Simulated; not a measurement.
# Cu4Bi4S8, PBEsol +U: a self-consistent calculation at fixed positions

Program: an electronic-structure code (development build), plane waves with its own PAW datasets. The cell is strained, with displaced atoms. It was generated, and needn't be a real material.

## Input

Lengths are in Å, energies in eV and positions fractional. Keys for the starting density, mixing and convergence are left out.

```yaml
crystal:
  lattice:
    - [6.179397, 0.017055, 0.052749]
    - [0.010875, 3.948866, 0.036068]
    - [0.125104, 0.134159, 14.473235]
  atoms:
    - { symbol: Cu, position: [0.739628, 0.74657, 0.169035] }
    - { symbol: Cu, position: [0.727405, 0.225532, 0.674334] }
    - { symbol: Cu, position: [0.243272, 0.761639, 0.331677] }
    - { symbol: Cu, position: [0.236434, 0.272662, 0.834613] }
    - { symbol: Bi, position: [0.21786, 0.221783, 0.07319] }
    - { symbol: Bi, position: [0.270451, 0.76303, 0.555857] }
    - { symbol: Bi, position: [0.722922, 0.232298, 0.440316] }
    - { symbol: Bi, position: [0.750518, 0.774811, 0.938093] }
    - { symbol: S, position: [0.655633, 0.246061, 0.097017] }
    - { symbol: S, position: [0.86861, 0.743201, 0.590914] }
    - { symbol: S, position: [0.156961, 0.235981, 0.395859] }
    - { symbol: S, position: [0.350669, 0.732692, 0.896279] }
    - { symbol: S, position: [0.127422, 0.750134, 0.187891] }
    - { symbol: S, position: [0.400881, 0.265984, 0.669844] }
    - { symbol: S, position: [0.624371, 0.738475, 0.323774] }
    - { symbol: S, position: [0.865054, 0.231588, 0.826495] }
kpoints:
  mp_grid: { grid: [3, 5, 2], shift: [0.0, 0.5, 0.5] }
magnetization:
  spin_polarized: true
scf:
  occupations: { method: fermi_dirac, width: 0.0628 }
hamiltonian:
  pseudopotentials: { kind: paw }
  xc: pbesol
  hubbard:
    projectors: all-electron-ortho-atomic
    sites: [{ species: Cu, l: d, u: 4.01, j: 0.48 }]
basis:
  ecutwfc: 420
```

## Result

- Free energy: -82404.8007 eV per cell, -5150.3000 eV per atom (its zero depends on the PAW datasets)
- Energy extrapolated to zero smearing: -82404.8003 eV per cell
- Valence electrons: 184
- k-points at the start of the run: 15
- Spin: collinear, with every site's spin moment under 0.01 μB

Electrons near each atom are the smooth valence density's integral over a sphere (radii in Å: Cu 1.40, Bi 1.40, S 1.32). The spheres may overlap, only waves up to 11 Å⁻¹ are summed, and the values aren't ionic charges.

| Atom | Electrons |
|---|---|
| Cu 1 | 18.71 |
| Cu 2 | 18.84 |
| Cu 3 | 18.95 |
| Cu 4 | 18.70 |
| Bi 5 | 12.68 |
| Bi 6 | 12.73 |
| Bi 7 | 12.66 |
| Bi 8 | 12.74 |
| S 9 | 5.31 |
| S 10 | 5.30 |
| S 11 | 5.36 |
| S 12 | 5.37 |
| S 13 | 5.38 |
| S 14 | 5.48 |
| S 15 | 5.32 |
| S 16 | 5.37 |

Long-wave Fourier components of the smooth valence density, as the integral over the cell of the density times exp(-iG·r), in electrons:

| h k l | d, Å | Re | Im |
|---|---|---|---|
| 0 0 1 | 14.470 | -0.47 | -1.65 |
| 0 0 2 | 7.235 | -7.26 | 1.25 |
| 1 0 0 | 6.179 | -3.02 | 0.41 |
| 1 0 1 | 5.718 | 1.04 | -0.42 |
| 1 0 -1 | 5.647 | 5.59 | 3.77 |
| 0 0 3 | 4.823 | -4.16 | -0.02 |
| 1 0 2 | 4.739 | 29.9 | 2.67 |
| 1 0 -2 | 4.659 | -29.8 | -3.05 |
| 0 1 0 | 3.948 | 5.86 | 0.42 |
| 1 0 3 | 3.834 | -5.74 | 1.78 |
| 0 1 1 | 3.827 | 43.6 | -2.16 |
| 0 1 -1 | 3.792 | -47.0 | 0.04 |
| 1 0 -3 | 3.771 | -9.88 | 2.17 |
| 0 0 4 | 3.618 | -41.9 | 0.77 |

This state isn't known to be the ground state.
